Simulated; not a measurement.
# S7Cu5Sn2, PBE: a self-consistent calculation at fixed positions

Program: an electronic-structure code (development build), plane waves with its own PAW datasets. The cell is a crystal's, with a point defect. It was generated, and needn't be a real material.

## Input

Lengths are in Å, energies in eV and positions fractional. Keys for the starting density, mixing and convergence are left out.

```yaml
crystal:
  lattice:
    - [-0.023821, 5.535706, -0.034646]
    - [5.966085, -2.794418, 0.030465]
    - [1.173951, 0.048618, -8.341671]
  atoms:
    - { symbol: S, position: [0.773573, 0.990632, 0.519446] }
    - { symbol: Cu, position: [0.631959, 0.690448, 0.927552] }
    - { symbol: Cu, position: [0.896548, 0.281484, 0.042006] }
    - { symbol: Cu, position: [0.495412, 0.422222, 0.369868] }
    - { symbol: Cu, position: [0.02397, 0.553946, 0.651277] }
    - { symbol: Sn, position: [0.323562, 0.139208, 0.793358] }
    - { symbol: Sn, position: [0.179427, 0.881478, 0.217867] }
    - { symbol: S, position: [0.002328, 0.022365, 0.996141] }
    - { symbol: S, position: [0.189512, 0.288868, 0.573119] }
    - { symbol: S, position: [0.848025, 0.691349, 0.454325] }
    - { symbol: Cu, position: [0.464774, 0.849619, 0.704113] }
    - { symbol: S, position: [0.587242, 0.166229, 0.274839] }
    - { symbol: S, position: [0.707182, 0.419812, 0.846516] }
    - { symbol: S, position: [0.244896, 0.561087, 0.117358] }
kpoints:
  mp_grid: { grid: [4, 3, 2], shift: [0.5, 0.0, 0.5] }
magnetization:
  spin_polarized: false
scf:
  occupations: { method: fermi_dirac }
  lower_state_search: "off"
hamiltonian:
  pseudopotentials: { kind: paw }
  xc: pbe
basis:
  ecutwfc: 420
```

## Result

- Free energy: -51487.4720 eV per cell, -3677.6766 eV per atom (its zero depends on the PAW datasets)
- Energy extrapolated to zero smearing: -51487.4101 eV per cell
- Valence electrons: 165
- k-points at the start of the run: 12
- Spin: not polarised

Electrons near each atom are the smooth valence density's integral over a sphere (radii in Å: S 1.32, Cu 1.40, Sn 1.40). The spheres may overlap, only waves up to 11 Å⁻¹ are summed, and the values aren't ionic charges.

| Atom | Electrons |
|---|---|
| S 1 | 5.34 |
| Cu 2 | 18.61 |
| Cu 3 | 19.03 |
| Cu 4 | 18.83 |
| Cu 5 | 18.70 |
| Sn 6 | 12.76 |
| Sn 7 | 12.38 |
| S 8 | 5.72 |
| S 9 | 5.52 |
| S 10 | 5.45 |
| Cu 11 | 18.73 |
| S 12 | 5.47 |
| S 13 | 5.71 |
| S 14 | 5.36 |

Long-wave Fourier components of the smooth valence density, as its integral over the cell times exp(-iG·r), in electrons:

| h k l | d, Å | Re | Im |
|---|---|---|---|
| 0 0 1 | 8.344 | 8.06 | 19.2 |
| 0 1 0 | 5.898 | -15.1 | 4.58 |
| 0 1 1 | 5.162 | -9.09 | -2.29 |
| 1 -1 0 | 5.031 | -5.53 | -1.39 |
| 1 0 0 | 4.991 | -10.7 | 2.08 |
| 0 1 -1 | 4.532 | 25.8 | -7.24 |
| 1 0 1 | 4.421 | 9.12 | 9.52 |
| 1 -1 -1 | 4.401 | 14.3 | 27.6 |
| 1 -1 1 | 4.222 | -9.94 | -0.48 |
| 0 0 2 | 4.172 | -5.49 | -2.91 |
| 1 0 -1 | 4.158 | 8.06 | 18.7 |
| 0 1 2 | 3.650 | -9.93 | -19.1 |
| 1 0 2 | 3.316 | 5.06 | -7.87 |
| 1 -1 -2 | 3.288 | 0.31 | -27.8 |

This state isn't known to be the ground state.
